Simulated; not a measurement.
# O6H6Gd2, PBE: a self-consistent calculation at fixed positions

Program: an electronic-structure code (development build), plane waves with its own PAW datasets. The cell is disordered. It was generated, and needn't be a real material.

## Input

Lengths are in Å, energies in eV and positions fractional. Keys for the starting density, mixing and convergence are left out.

```yaml
crystal:
  lattice:
    - [5.102442, -0.311752, 0.224715]
    - [0.860387, 5.223988, 0.461123]
    - [-0.115991, -0.856156, 4.942827]
  atoms:
    - { symbol: O, position: [0.54943, 0.23654, 0.033946] }
    - { symbol: O, position: [0.877983, 0.69277, 0.267191] }
    - { symbol: O, position: [0.109999, 0.322917, 0.931911] }
    - { symbol: O, position: [0.569947, 0.605515, 0.168082] }
    - { symbol: O, position: [0.01354, 0.740663, 0.943369] }
    - { symbol: O, position: [0.58879, 0.017178, 0.749204] }
    - { symbol: H, position: [0.751264, 0.955107, 0.383861] }
    - { symbol: H, position: [0.658077, 0.871173, 0.158406] }
    - { symbol: H, position: [0.865643, 0.504163, 0.906647] }
    - { symbol: H, position: [0.93423, 0.426156, 0.327993] }
    - { symbol: H, position: [0.872515, 0.95224, 0.644618] }
    - { symbol: H, position: [0.885222, 0.338621, 0.553417] }
    - { symbol: Gd, position: [0.211174, 0.033673, 0.321037] }
    - { symbol: Gd, position: [0.459003, 0.548326, 0.669314] }
kpoints:
  mp_grid: { grid: [4, 4, 4], shift: [0.0, 0.0, 0.0] }
magnetization:
  spin_polarized: false
scf:
  occupations: { method: fermi_dirac }
  lower_state_search: "off"
hamiltonian:
  pseudopotentials: { kind: paw }
  xc: pbe
basis:
  ecutwfc: 420
```

## Result

- Free energy: -22134.7833 eV per cell, -1581.0559 eV per atom (its zero depends on the PAW datasets)
- Energy extrapolated to zero smearing: -22133.9394 eV per cell
- Valence electrons: 78
- k-points at the start of the run: 36
- Spin: not polarised

Electrons near each atom are the smooth valence density's integral over a sphere (radii in Å: O 0.95, H 0.66, Gd 1.40). The spheres may overlap, only waves up to 11 Å⁻¹ are summed, and the values aren't ionic charges.

| Atom | Electrons |
|---|---|
| O 1 | 5.37 |
| O 2 | 5.49 |
| O 3 | 5.42 |
| O 4 | 5.48 |
| O 5 | 5.43 |
| O 6 | 5.42 |
| H 7 | 0.55 |
| H 8 | 0.51 |
| H 9 | 0.50 |
| H 10 | 0.54 |
| H 11 | 0.49 |
| H 12 | 0.60 |
| Gd 13 | 15.75 |
| Gd 14 | 15.71 |

Long-wave Fourier components of the smooth valence density, as its integral over the cell times exp(-iG·r), in electrons:

| h k l | d, Å | Re | Im |
|---|---|---|---|
| 0 1 0 | 5.263 | -2.52 | 4.05 |
| 1 0 0 | 5.084 | -9.42 | -7.43 |
| 0 0 1 | 4.995 | 3.18 | -2.51 |
| 1 1 0 | 3.873 | 2.29 | -5.02 |
| 0 1 -1 | 3.797 | -5.20 | 9.49 |
| 1 0 1 | 3.637 | 1.19 | -7.18 |
| 1 0 -1 | 3.494 | 7.46 | 15.8 |
| 1 -1 0 | 3.474 | 15.0 | -8.41 |
| 0 1 1 | 3.471 | -2.05 | -14.9 |
| 1 1 -1 | 3.115 | 6.34 | 2.54 |
| 1 1 1 | 3.009 | -20.1 | 15.8 |
| 1 -1 1 | 2.975 | -24.0 | -7.30 |
| 1 -1 -1 | 2.743 | 12.5 | 2.11 |
| 0 2 0 | 2.632 | 9.07 | -12.4 |

This state isn't known to be the ground state.
